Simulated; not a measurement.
# NaCrSe2, PBE0: a self-consistent calculation at fixed positions

Program: an electronic-structure code (development build), plane waves with its own PAW datasets. The cell matches entry 9012110 of the Crystallography Open Database, at 0.971 times its volume per atom.

## Input

Lengths are in Å, energies in eV and positions fractional. Keys for the starting density, mixing and convergence are left out.

```yaml
crystal:
  lattice:
    - [1.847906, 3.20066, 0.0]
    - [-1.847906, 3.20066, 0.0]
    - [0.0, -2.133773, 6.679721]
  atoms:
    - { symbol: Na, position: [0.5, 0.5, 0.5] }
    - { symbol: Cr, position: [0.0, 0.0, 0.0], spin: 3.0 }
    - { symbol: Se, position: [0.2655, 0.2655, 0.7965] }
    - { symbol: Se, position: [0.7345, 0.7345, 0.2035] }
kpoints:
  mp_grid: { grid: [3, 3, 2], shift: [0, 0, 0] }
magnetization:
  spin_polarized: true
scf:
  occupations: { method: methfessel_paxton, width: 0.1024 }
hamiltonian:
  pseudopotentials: { kind: paw }
  xc: pbe0
basis:
  ecutwfc: 420
```

## Result

The hybrid ran on the mesh above. Its free energy and density were then corrected to a 6×6×3 mesh, by adding the change that a PBE run showed between the two meshes.

- Free energy: -15808.7585 eV per cell, -3952.1896 eV per atom (its zero depends on the PAW datasets)
- Valence electrons: 55
- k-points at the start of the run: 8
- Spin: collinear
- Total spin moment of the cell: about 3.0 μB

Electrons near each atom are the smooth valence density's integral over a sphere (radii in Å: Na 1.40, Cr 1.40, Se 1.40). The spheres may overlap, only waves up to 11 Å⁻¹ are summed, and the values aren't ionic charges. The spin moments are the program's own, from other spheres that don't overlap.

| Atom | Electrons | Spin moment, μB |
|---|---|---|
| Na 1 | 8.27 | -0.01 |
| Cr 2 | 13.27 | 3.00 |
| Se 3 | 15.19 | -0.12 |
| Se 4 | 15.19 | -0.12 |

Long-wave Fourier components of the smooth valence density, as its integral over the cell times exp(-iG·r), in electrons:

| h k l | d, Å | Re | Im |
|---|---|---|---|
| 0 0 1 | 6.680 | 12.9 | 0.00 |
| 0 0 2 | 3.340 | -2.63 | 0.00 |
| 0 1 0 | 3.161 | 0.66 | 0.00 |
| 1 1 -1 | 3.161 | 0.66 | 0.00 |
| 1 0 0 | 3.161 | 0.66 | 0.00 |
| 0 1 -1 | 3.049 | -5.59 | 0.00 |
| 1 1 0 | 3.049 | -5.59 | 0.00 |
| 1 0 -1 | 3.049 | -5.59 | 0.00 |
| 0 1 1 | 2.697 | 33.8 | 0.00 |
| 1 1 -2 | 2.697 | 33.8 | 0.00 |
| 1 0 1 | 2.697 | 33.8 | 0.00 |
| 0 1 -2 | 2.501 | -6.89 | 0.00 |
| 1 1 1 | 2.501 | -6.89 | 0.00 |
| 1 0 -2 | 2.501 | -6.89 | 0.00 |

This state isn't known to be the ground state.
